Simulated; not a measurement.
# InAg2La, a composed functional: a self-consistent calculation at fixed positions

Program: an electronic-structure code (development build), plane waves with its own PAW datasets. The cell is a known structure type with other elements put in, at an estimated volume. It was generated, and needn't be a real material.

## Input

Lengths are in Å, energies in eV and positions fractional. Keys for the starting density, mixing and convergence are left out.

```yaml
crystal:
  lattice:
    - [0.0, 3.54311, 3.54311]
    - [3.54311, 0.0, 3.54311]
    - [3.54311, 3.54311, 0.0]
  atoms:
    - { symbol: In, position: [0.5, 0.5, 0.5] }
    - { symbol: Ag, position: [0.25, 0.25, 0.25] }
    - { symbol: Ag, position: [0.75, 0.75, 0.75] }
    - { symbol: La, position: [0.0, 0.0, 0.0] }
kpoints:
  mp_grid: { grid: [5, 5, 5], shift: [0.0, 0.0, 0.0] }
magnetization:
  spin_polarized: false
scf:
  occupations: { method: gaussian, width: 0.0428 }
  lower_state_search: "off"
hamiltonian:
  pseudopotentials: { kind: paw }
  xc: { exchange: r2scan, correlation: pbesol }
basis:
  ecutwfc: 500
```

## Result

- Free energy: -27122.0409 eV per cell, -6780.5102 eV per atom (its zero depends on the PAW datasets)
- Energy extrapolated to zero smearing: -27122.0409 eV per cell
- Valence electrons: 62
- k-points at the start of the run: 10
- Spin: not polarised

Electrons near each atom are the smooth valence density's integral over a sphere (radii in Å: In 1.40, Ag 1.40, La 1.40). The spheres may overlap, only waves up to 11 Å⁻¹ are summed, and the values aren't ionic charges.

| Atom | Electrons |
|---|---|
| In 1 | 11.48 |
| Ag 2 | 18.17 |
| Ag 3 | 18.17 |
| La 4 | 8.27 |

Long-wave Fourier components of the smooth valence density, as its integral over the cell times exp(-iG·r), in electrons:

| h k l | d, Å | Re | Im |
|---|---|---|---|
| 0 0 1 | 4.091 | -3.42 | 0.00 |
| 0 1 0 | 4.091 | -3.42 | 0.00 |
| 1 0 0 | 4.091 | -3.42 | 0.00 |
| 1 1 1 | 4.091 | -3.42 | 0.00 |
| 0 1 1 | 3.543 | -14.4 | 0.00 |
| 1 0 1 | 3.543 | -14.4 | 0.00 |
| 1 1 0 | 3.543 | -14.4 | 0.00 |
| 0 1 -1 | 2.505 | 30.7 | 0.00 |
| 1 0 -1 | 2.505 | 30.7 | 0.00 |
| 1 1 2 | 2.505 | 30.7 | 0.00 |
| 1 -1 0 | 2.505 | 30.7 | 0.00 |
| 1 2 1 | 2.505 | 30.7 | 0.00 |
| 2 1 1 | 2.505 | 30.7 | 0.00 |
| 0 1 2 | 2.137 | -3.41 | 0.00 |

This state isn't known to be the ground state.
